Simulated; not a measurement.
# I6C2H2, PBE: a self-consistent calculation at fixed positions

Program: an electronic-structure code (development build), plane waves with its own PAW datasets. The cell matches entry 5900001 of the Crystallography Open Database, at 1.015 times its volume per atom.

## Input

Lengths are in Å, energies in eV and positions fractional. Keys for the starting density, mixing and convergence are left out.

```yaml
crystal:
  lattice:
    - [3.432246, 5.94482, 0.0]
    - [-3.432246, 5.94482, 0.0]
    - [0.0, 0.0, 7.568026]
  atoms:
    - { symbol: I, position: [0.356, 0.688, 0.0] }
    - { symbol: I, position: [0.312, 0.044, 0.5] }
    - { symbol: I, position: [0.956, 0.356, 0.0] }
    - { symbol: I, position: [0.644, 0.312, 0.5] }
    - { symbol: I, position: [0.688, 0.956, 0.0] }
    - { symbol: I, position: [0.044, 0.644, 0.5] }
    - { symbol: C, position: [0.66667, 0.66666, 0.096] }
    - { symbol: C, position: [0.33334, 0.33333, 0.596] }
    - { symbol: H, position: [0.66667, 0.66666, 0.239] }
    - { symbol: H, position: [0.33334, 0.33333, 0.739] }
kpoints:
  mp_grid: { grid: [3, 3, 3], shift: [0.0, 0.0, 0.0] }
magnetization:
  spin_polarized: false
scf:
  occupations: { method: fermi_dirac, width: 0.0553 }
  lower_state_search: "off"
hamiltonian:
  pseudopotentials: { kind: paw }
  xc: pbe
basis:
  ecutwfc: 420
```

## Result

- Free energy: -45607.8449 eV per cell, -4560.7845 eV per atom (its zero depends on the PAW datasets)
- Energy extrapolated to zero smearing: -45607.8449 eV per cell
- Valence electrons: 112
- k-points at the start of the run: 6
- Spin: not polarised

Electrons near each atom are the smooth valence density's integral over a sphere (radii in Å: I 1.40, C 1.06, H 0.66). The spheres may overlap, only waves up to 11 Å⁻¹ are summed, and the values aren't ionic charges.

| Atom | Electrons |
|---|---|
| I 1 | 15.08 |
| I 2 | 15.08 |
| I 3 | 15.08 |
| I 4 | 15.08 |
| I 5 | 15.08 |
| I 6 | 15.08 |
| C 7 | 3.86 |
| C 8 | 3.86 |
| H 9 | 0.87 |
| H 10 | 0.87 |

Long-wave Fourier components of the smooth valence density, as its integral over the cell times exp(-iG·r), in electrons:

| h k l | d, Å | Re | Im |
|---|---|---|---|
| 0 1 0 | 5.945 | -5.28 | 0.00 |
| 1 0 0 | 5.945 | -5.28 | 0.00 |
| 1 1 0 | 5.945 | -5.28 | 0.00 |
| 0 1 1 | 4.675 | 4.26 | 15.5 |
| 0 1 -1 | 4.675 | -4.26 | 15.5 |
| 1 0 1 | 4.675 | 4.26 | 15.5 |
| 1 0 -1 | 4.675 | -4.26 | 15.5 |
| 1 1 1 | 4.675 | -4.26 | -15.5 |
| 1 1 -1 | 4.675 | 4.26 | -15.5 |
| 0 0 2 | 3.784 | 71.9 | -5.65 |
| 1 -1 0 | 3.432 | -25.3 | 0.00 |
| 1 2 0 | 3.432 | -25.3 | 0.00 |
| 2 1 0 | 3.432 | -25.3 | 0.00 |
| 0 1 2 | 3.192 | -0.98 | 2.22 |

This state isn't known to be the ground state.
